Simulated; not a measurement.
# Mn2C2P6, BLYP: a self-consistent calculation at fixed positions

Program: an electronic-structure code (development build), plane waves with its own PAW datasets. The cell is a known structure type with other elements put in, then strained and with its atoms displaced. It was generated, and needn't be a real material.

## Input

Lengths are in Å, energies in eV and positions fractional. Keys for the starting density, mixing and convergence are left out.

```yaml
crystal:
  lattice:
    - [5.506912, 0.017423, 0.027662]
    - [-2.738368, 5.026254, 0.013355]
    - [-2.718193, 1.703921, 6.038725]
  atoms:
    - { symbol: Mn, position: [0.991616, 0.997811, 0.002697] }
    - { symbol: Mn, position: [0.503872, 0.498781, 0.506646] }
    - { symbol: C, position: [0.255841, 0.753128, 0.749258] }
    - { symbol: C, position: [0.747503, 0.243689, 0.24582] }
    - { symbol: P, position: [0.520946, 0.753218, 0.746184] }
    - { symbol: P, position: [0.249173, 0.018727, 0.754781] }
    - { symbol: P, position: [0.984871, 0.487465, 0.749224] }
    - { symbol: P, position: [0.4795, 0.254264, 0.250232] }
    - { symbol: P, position: [0.74261, 0.975009, 0.251267] }
    - { symbol: P, position: [0.023681, 0.51946, 0.249586] }
kpoints:
  mp_grid: { grid: [4, 4, 3], shift: [0.5, 0.0, 0.5] }
magnetization:
  spin_polarized: false
scf:
  occupations: { method: gaussian, width: 0.0181 }
  lower_state_search: "off"
hamiltonian:
  pseudopotentials: { kind: paw }
  xc: blyp
basis:
  ecutwfc: 420
```

## Result

- Free energy: -12862.3866 eV per cell, -1286.2387 eV per atom (its zero depends on the PAW datasets)
- Energy extrapolated to zero smearing: -12862.3859 eV per cell
- Valence electrons: 68
- k-points at the start of the run: 24
- Spin: not polarised

Electrons near each atom are the smooth valence density's integral over a sphere (radii in Å: Mn 1.40, C 1.06, P 1.39). The spheres may overlap, only waves up to 11 Å⁻¹ are summed, and the values aren't ionic charges.

| Atom | Electrons |
|---|---|
| Mn 1 | 14.29 |
| Mn 2 | 14.32 |
| C 3 | 5.21 |
| C 4 | 5.13 |
| P 5 | 5.43 |
| P 6 | 5.18 |
| P 7 | 5.20 |
| P 8 | 5.26 |
| P 9 | 5.31 |
| P 10 | 5.06 |

Long-wave Fourier components of the smooth valence density, as its integral over the cell times exp(-iG·r), in electrons:

| h k l | d, Å | Re | Im |
|---|---|---|---|
| 0 0 1 | 6.043 | 0.06 | 0.34 |
| 0 1 0 | 4.837 | 0.15 | 0.36 |
| 1 0 0 | 4.696 | -0.32 | 0.82 |
| 1 -1 -1 | 4.653 | -0.26 | 0.50 |
| 0 1 1 | 4.422 | 14.1 | -0.58 |
| 1 -1 0 | 4.261 | 14.0 | 0.27 |
| 1 0 -1 | 4.247 | 14.1 | 0.95 |
| 0 1 -1 | 3.350 | 30.8 | 0.71 |
| 1 0 1 | 3.333 | 30.7 | -0.28 |
| 1 -1 -2 | 3.296 | 30.1 | 1.00 |
| 0 0 2 | 3.022 | 5.15 | -1.34 |
| 0 1 2 | 2.958 | -0.13 | 0.55 |
| 1 -1 1 | 2.902 | 0.08 | 0.81 |
| 1 0 -2 | 2.883 | -0.02 | 0.31 |

This state isn't known to be the ground state.
